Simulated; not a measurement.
# Hf2W4, r2SCAN: a self-consistent calculation at fixed positions

Program: an electronic-structure code (development build), plane waves with its own PAW datasets. The cell matches entry 1538107 of the Crystallography Open Database, at 1.019 times its volume per atom.

## Input

Lengths are in Å, energies in eV and positions fractional. Keys for the starting density, mixing and convergence are left out.

```yaml
crystal:
  lattice:
    - [0.0, 3.823774, 3.823774]
    - [3.823774, 0.0, 3.823774]
    - [3.823774, 3.823774, 0.0]
  atoms:
    - { symbol: Hf, position: [0.0, 0.0, 0.0] }
    - { symbol: Hf, position: [0.25, 0.25, 0.25] }
    - { symbol: W, position: [0.625, 0.625, 0.625] }
    - { symbol: W, position: [0.125, 0.625, 0.625] }
    - { symbol: W, position: [0.625, 0.625, 0.125] }
    - { symbol: W, position: [0.625, 0.125, 0.625] }
kpoints:
  mp_grid: { grid: [4, 4, 4], shift: [0.0, 0.0, 0.0] }
magnetization:
  spin_polarized: false
scf:
  occupations: { method: fermi_dirac, width: 0.1325 }
  lower_state_search: "off"
hamiltonian:
  pseudopotentials: { kind: paw }
  xc: r2scan
basis:
  ecutwfc: 500
```

## Result

- Free energy: -73056.4085 eV per cell, -12176.0681 eV per atom (its zero depends on the PAW datasets)
- Energy extrapolated to zero smearing: -73056.3600 eV per cell
- Valence electrons: 108
- k-points at the start of the run: 8
- Spin: not polarised

Electrons near each atom are the smooth valence density's integral over a sphere (radii in Å: Hf 1.40, W 1.40). The spheres may overlap, only waves up to 11 Å⁻¹ are summed, and the values aren't ionic charges.

| Atom | Electrons |
|---|---|
| Hf 1 | 23.86 |
| Hf 2 | 23.86 |
| W 3 | 12.62 |
| W 4 | 12.62 |
| W 5 | 12.62 |
| W 6 | 12.62 |

Long-wave Fourier components of the smooth valence density, as its integral over the cell times exp(-iG·r), in electrons:

| h k l | d, Å | Re | Im |
|---|---|---|---|
| 0 0 1 | 4.415 | 6.69 | -6.69 |
| 0 1 0 | 4.415 | 6.69 | -6.69 |
| 1 0 0 | 4.415 | 6.69 | -6.69 |
| 1 1 1 | 4.415 | 6.69 | 6.69 |
| 0 1 -1 | 2.704 | 32.2 | 0.00 |
| 1 0 -1 | 2.704 | 32.2 | 0.00 |
| 1 1 2 | 2.704 | 32.2 | 0.00 |
| 1 2 1 | 2.704 | 32.2 | 0.00 |
| 1 -1 0 | 2.704 | 32.2 | 0.00 |
| 2 1 1 | 2.704 | 32.2 | 0.00 |
| 0 1 2 | 2.306 | 21.2 | 21.2 |
| 0 2 1 | 2.306 | 21.2 | 21.2 |
| 1 0 2 | 2.306 | 21.2 | 21.2 |
| 1 1 -1 | 2.306 | 21.2 | -21.2 |

This state isn't known to be the ground state.
